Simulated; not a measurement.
# FeS, r2SCAN +U with spin-orbit coupling: a self-consistent calculation at fixed positions

Program: an electronic-structure code (development build), plane waves with its own PAW datasets. The cell is a known structure type with other elements put in, at an estimated volume. It was generated, and needn't be a real material.

## Input

Lengths are in Å, energies in eV and positions fractional. Keys for the starting density, mixing and convergence are left out.

```yaml
crystal:
  lattice:
    - [0.0, 2.60811045, 2.60811045]
    - [2.60811045, 0.0, 2.60811045]
    - [2.60811045, 2.60811045, 0.0]
  atoms:
    - { symbol: Fe, position: [0.0, 0.0, 0.0] }
    - { symbol: S, position: [0.5, 0.5, 0.5] }
kpoints:
  mp_grid: { grid: [6, 6, 6], shift: [0.0, 0.0, 0.0] }
magnetization:
  noncollinear: true
  spin_orbit: true
scf:
  occupations: { method: fermi_dirac, width: 0.0251 }
hamiltonian:
  pseudopotentials: { kind: paw_fr }
  xc: r2scan
  hubbard:
    projectors: all-electron-ortho-atomic
    sites: [{ species: Fe, l: d, u_eff: 5.82 }]
basis:
  ecutwfc: 500
```

## Result

- Free energy: -5387.1733 eV per cell, -2693.5867 eV per atom (its zero depends on the PAW datasets)
- Energy extrapolated to zero smearing: -5387.1733 eV per cell
- Valence electrons: 22
- k-points at the start of the run: 16
- Spin: spinor wavefunctions, with every site's spin moment under 0.01 μB

Electrons near each atom are the smooth valence density's integral over a sphere (radii in Å: Fe 1.40, S 1.32). The spheres may overlap, only waves up to 11 Å⁻¹ are summed, and the values aren't ionic charges.

| Atom | Electrons |
|---|---|
| Fe 1 | 14.99 |
| S 2 | 5.38 |

Eigenvalues of the Hubbard occupation matrices (spin and orbital together):

- Fe 1 3d: 0.12 0.12 0.12 0.12 1.00 1.00 1.00 1.00 1.00 1.00

Long-wave Fourier components of the smooth valence density, as the integral over the cell of the density times exp(-iG·r), in electrons:

| h k l | d, Å | Re | Im |
|---|---|---|---|
| 0 0 1 | 3.012 | 8.67 | 0.00 |
| 0 1 0 | 3.012 | 8.67 | 0.00 |
| 1 0 0 | 3.012 | 8.67 | 0.00 |
| 1 1 1 | 3.012 | 8.67 | 0.00 |
| 0 1 1 | 2.608 | 12.3 | 0.00 |
| 1 0 1 | 2.608 | 12.3 | 0.00 |
| 1 1 0 | 2.608 | 12.3 | 0.00 |
| 0 1 -1 | 1.844 | 8.30 | 0.00 |
| 1 0 -1 | 1.844 | 8.30 | 0.00 |
| 1 1 2 | 1.844 | 8.30 | 0.00 |
| 1 2 1 | 1.844 | 8.30 | 0.00 |
| 1 -1 0 | 1.844 | 8.30 | 0.00 |
| 2 1 1 | 1.844 | 8.30 | 0.00 |
| 0 1 2 | 1.573 | 6.38 | 0.00 |

A later search on this cell and these settings reached a lower state, so the state above isn't the ground state.
